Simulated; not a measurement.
# Cd4P6Cl2, PBE with spin-orbit coupling: a self-consistent calculation at fixed positions

Program: an electronic-structure code (development build), plane waves with its own PAW datasets. The cell matches entry 1001297 of the Crystallography Open Database, at 1.043 times its volume per atom.

## Input

Lengths are in Å, energies in eV and positions fractional. Keys for the starting density, mixing and convergence are left out.

```yaml
crystal:
  lattice:
    - [4.040567, 4.555208, 0.0]
    - [4.040567, -4.555208, 0.0]
    - [1.435398, 0.0, -7.524611]
  atoms:
    - { symbol: Cd, position: [0.149, 0.851, 0.0] }
    - { symbol: Cd, position: [0.851, 0.149, 0.5] }
    - { symbol: Cd, position: [0.638, 0.35, 0.92] }
    - { symbol: Cd, position: [0.35, 0.638, 0.42] }
    - { symbol: P, position: [0.162, 0.07, 0.682] }
    - { symbol: P, position: [0.07, 0.162, 0.182] }
    - { symbol: P, position: [0.038, 0.446, 0.962] }
    - { symbol: P, position: [0.446, 0.038, 0.462] }
    - { symbol: P, position: [0.411, 0.321, 0.24] }
    - { symbol: P, position: [0.321, 0.411, 0.74] }
    - { symbol: Cl, position: [0.598, 0.908, 0.004] }
    - { symbol: Cl, position: [0.908, 0.598, 0.504] }
kpoints:
  mp_grid: { grid: [3, 3, 3], shift: [0.5, 0.5, 0.5] }
magnetization:
  noncollinear: true
  spin_orbit: true
scf:
  occupations: { method: fermi_dirac }
hamiltonian:
  pseudopotentials: { kind: paw_fr }
  xc: pbe
basis:
  ecutwfc: 420
```

## Result

- Free energy: -39725.8082 eV per cell, -3310.4840 eV per atom (its zero depends on the PAW datasets)
- Energy extrapolated to zero smearing: -39725.8081 eV per cell
- Valence electrons: 124
- k-points at the start of the run: 10
- Spin: spinor wavefunctions, with every site's spin moment under 0.01 μB

Electrons near each atom are the smooth valence density's integral over a sphere (radii in Å: Cd 1.40, P 1.39, Cl 1.28). The spheres may overlap, only waves up to 11 Å⁻¹ are summed, and the values aren't ionic charges.

| Atom | Electrons |
|---|---|
| Cd 1 | 18.76 |
| Cd 2 | 18.76 |
| Cd 3 | 18.78 |
| Cd 4 | 18.78 |
| P 5 | 4.57 |
| P 6 | 4.57 |
| P 7 | 4.60 |
| P 8 | 4.60 |
| P 9 | 4.56 |
| P 10 | 4.56 |
| Cl 11 | 6.19 |
| Cl 12 | 6.19 |

Long-wave Fourier components of the smooth valence density, as the integral over the cell of the density times exp(-iG·r), in electrons:

| h k l | d, Å | Re | Im |
|---|---|---|---|
| 0 1 0 | 5.985 | -0.07 | -6.74 |
| 1 0 0 | 5.985 | -0.07 | -6.74 |
| 1 0 1 | 5.044 | -13.5 | -1.22 |
| 0 1 1 | 5.044 | 13.5 | 1.22 |
| 1 -1 0 | 4.555 | -16.0 | 0.00 |
| 0 1 -1 | 4.391 | -6.79 | 4.08 |
| 1 0 -1 | 4.391 | 6.79 | -4.08 |
| 1 1 0 | 3.969 | 47.3 | 2.19 |
| 1 -1 1 | 3.897 | 13.9 | -43.5 |
| 1 -1 -1 | 3.897 | -13.9 | -43.5 |
| 0 0 2 | 3.762 | 52.0 | 23.2 |
| 0 1 2 | 3.410 | 7.32 | -8.99 |
| 1 0 2 | 3.410 | 7.32 | -8.99 |
| 1 1 2 | 3.029 | 27.6 | 21.1 |

This state isn't known to be the ground state.
